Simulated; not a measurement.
# PdRb2Br6, a composed functional: a self-consistent calculation at fixed positions

Program: an electronic-structure code (development build), plane waves with its own PAW datasets. The cell is a slab in vacuum. It was generated, and needn't be a real material.

## Input

Lengths are in Å, energies in eV and positions fractional. Keys for the starting density, mixing and convergence are left out.

```yaml
crystal:
  lattice:
    - [12.396068, 0.0, 0.0]
    - [2.025075, 6.734236, 0.0]
    - [0.0, 0.0, 18.71148035]
  atoms:
    - { symbol: Pd, position: [0.235306, 0.136915, 0.50110388] }
    - { symbol: Rb, position: [0.868048, 0.313674, 0.45675125] }
    - { symbol: Rb, position: [0.595699, 0.960697, 0.54573343] }
    - { symbol: Br, position: [0.366352, 0.304732, 0.45426657] }
    - { symbol: Br, position: [0.092367, 0.444767, 0.54265872] }
    - { symbol: Br, position: [0.102758, 0.944035, 0.54239293] }
    - { symbol: Br, position: [0.368201, 0.828365, 0.4579174] }
    - { symbol: Br, position: [0.867729, 0.818083, 0.46490385] }
    - { symbol: Br, position: [0.594461, 0.443288, 0.54134715] }
kpoints:
  mp_grid: { grid: [2, 3, 1], shift: [0.5, 0.0, 0.0] }
magnetization:
  spin_polarized: true
scf:
  occupations: { method: fermi_dirac }
hamiltonian:
  pseudopotentials: { kind: paw }
  xc: { exchange: r2scan, correlation: pbesol }
efield:
  axis: 3
  dipole_correction: true
basis:
  ecutwfc: 500
```

## Result

- Free energy: -30364.7075 eV per cell, -3373.8564 eV per atom (its zero depends on the PAW datasets)
- Energy extrapolated to zero smearing: -30364.5614 eV per cell
- Valence electrons: 78
- k-points at the start of the run: 3
- Spin: collinear
- Total spin moment of the cell: about 1.8 μB

Electrons near each atom are the smooth valence density's integral over a sphere (radii in Å: Pd 1.40, Rb 1.40, Br 1.40). The spheres may overlap, only waves up to 11 Å⁻¹ are summed, and the values aren't ionic charges. The spin moments are the program's own, from other spheres that don't overlap.

| Atom | Electrons | Spin moment, μB |
|---|---|---|
| Pd 1 | 17.15 | 0.33 |
| Rb 2 | 7.45 | 0.00 |
| Rb 3 | 7.45 | 0.00 |
| Br 4 | 6.03 | 0.16 |
| Br 5 | 6.00 | 0.17 |
| Br 6 | 5.99 | 0.17 |
| Br 7 | 6.02 | 0.15 |
| Br 8 | 6.02 | 0.24 |
| Br 9 | 6.02 | 0.24 |

Long-wave Fourier components of the smooth valence density, as its integral over the cell times exp(-iG·r), in electrons:

| h k l | d, Å | Re | Im |
|---|---|---|---|
| 0 0 1 | 18.712 | -74.3 | 0.41 |
| 1 0 0 | 11.871 | 1.28 | -15.4 |
| 1 0 1 | 10.024 | -1.48 | 14.7 |
| 1 0 -1 | 10.024 | -1.24 | 15.6 |
| 0 0 2 | 9.356 | 64.3 | -0.73 |
| 1 0 2 | 7.348 | 1.72 | -13.7 |
| 1 0 -2 | 7.348 | 1.42 | -15.5 |
| 1 1 0 | 6.751 | -12.5 | -12.3 |
| 0 1 0 | 6.734 | 12.4 | -14.1 |
| 1 1 1 | 6.350 | 11.6 | 11.7 |
| 1 1 -1 | 6.350 | 12.8 | 12.5 |
| 0 1 1 | 6.336 | -12.8 | 14.3 |
| 0 1 -1 | 6.336 | -11.6 | 13.3 |
| 0 0 3 | 6.237 | -50.2 | 0.88 |

This state isn't known to be the ground state.
